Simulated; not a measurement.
# Ni5La2B4, PBE: a self-consistent calculation at fixed positions

Program: an electronic-structure code (development build), plane waves with its own PAW datasets. The cell is disordered. It was generated, and needn't be a real material.

## Input

Lengths are in Å, energies in eV and positions fractional. Keys for the starting density, mixing and convergence are left out.

```yaml
crystal:
  lattice:
    - [5.972653, -0.423607, 1.194086]
    - [0.338981, 5.222101, 0.288979]
    - [0.728777, 0.058534, 5.138231]
  atoms:
    - { symbol: Ni, position: [0.274214, 0.432925, 0.954134] }
    - { symbol: Ni, position: [0.870615, 0.862438, 0.567248] }
    - { symbol: Ni, position: [0.53866, 0.417668, 0.514003] }
    - { symbol: Ni, position: [0.198471, 0.88936, 0.747395] }
    - { symbol: La, position: [0.850239, 0.388259, 0.847701] }
    - { symbol: La, position: [0.549031, 0.900334, 0.231928] }
    - { symbol: B, position: [0.540379, 0.703819, 0.781902] }
    - { symbol: B, position: [0.887153, 0.618495, 0.258608] }
    - { symbol: B, position: [0.170037, 0.784838, 0.152934] }
    - { symbol: B, position: [0.555256, 0.052847, 0.694515] }
    - { symbol: Ni, position: [0.973471, 0.23971, 0.310013] }
kpoints:
  mp_grid: { grid: [3, 4, 4], shift: [0.0, 0.5, 0.0] }
magnetization:
  spin_polarized: false
scf:
  occupations: { method: fermi_dirac }
  lower_state_search: "off"
hamiltonian:
  pseudopotentials: { kind: paw }
  xc: pbe
basis:
  ecutwfc: 420
```

## Result

- Free energy: -42319.8377 eV per cell, -3847.2580 eV per atom (its zero depends on the PAW datasets)
- Energy extrapolated to zero smearing: -42319.6938 eV per cell
- Valence electrons: 124
- k-points at the start of the run: 24
- Spin: not polarised

Electrons near each atom are the smooth valence density's integral over a sphere (radii in Å: Ni 1.38, La 1.40, B 1.15). The spheres may overlap, only waves up to 11 Å⁻¹ are summed, and the values aren't ionic charges.

| Atom | Electrons |
|---|---|
| Ni 1 | 17.80 |
| Ni 2 | 18.07 |
| Ni 3 | 17.81 |
| Ni 4 | 17.60 |
| La 5 | 8.41 |
| La 6 | 8.47 |
| B 7 | 2.95 |
| B 8 | 2.87 |
| B 9 | 2.67 |
| B 10 | 2.82 |
| Ni 11 | 17.77 |

Long-wave Fourier components of the smooth valence density, as its integral over the cell times exp(-iG·r), in electrons:

| h k l | d, Å | Re | Im |
|---|---|---|---|
| 1 0 0 | 5.762 | 9.79 | -3.38 |
| 0 1 0 | 5.225 | -4.26 | -3.24 |
| 0 0 1 | 4.884 | -15.6 | 12.6 |
| 1 0 1 | 4.539 | 12.6 | -31.5 |
| 1 -1 0 | 3.912 | 15.5 | 4.30 |
| 1 1 0 | 3.831 | 18.5 | 3.30 |
| 0 1 1 | 3.715 | -29.7 | 0.08 |
| 1 1 1 | 3.525 | -28.8 | 11.3 |
| 0 1 -1 | 3.437 | 6.59 | -7.55 |
| 1 -1 1 | 3.336 | 7.11 | 21.1 |
| 1 0 -1 | 3.235 | -13.2 | -20.9 |
| 2 0 1 | 2.944 | -26.0 | -29.4 |
| 2 0 0 | 2.881 | 3.70 | 7.60 |
| 1 -1 -1 | 2.832 | -39.4 | 10.9 |

This state isn't known to be the ground state.
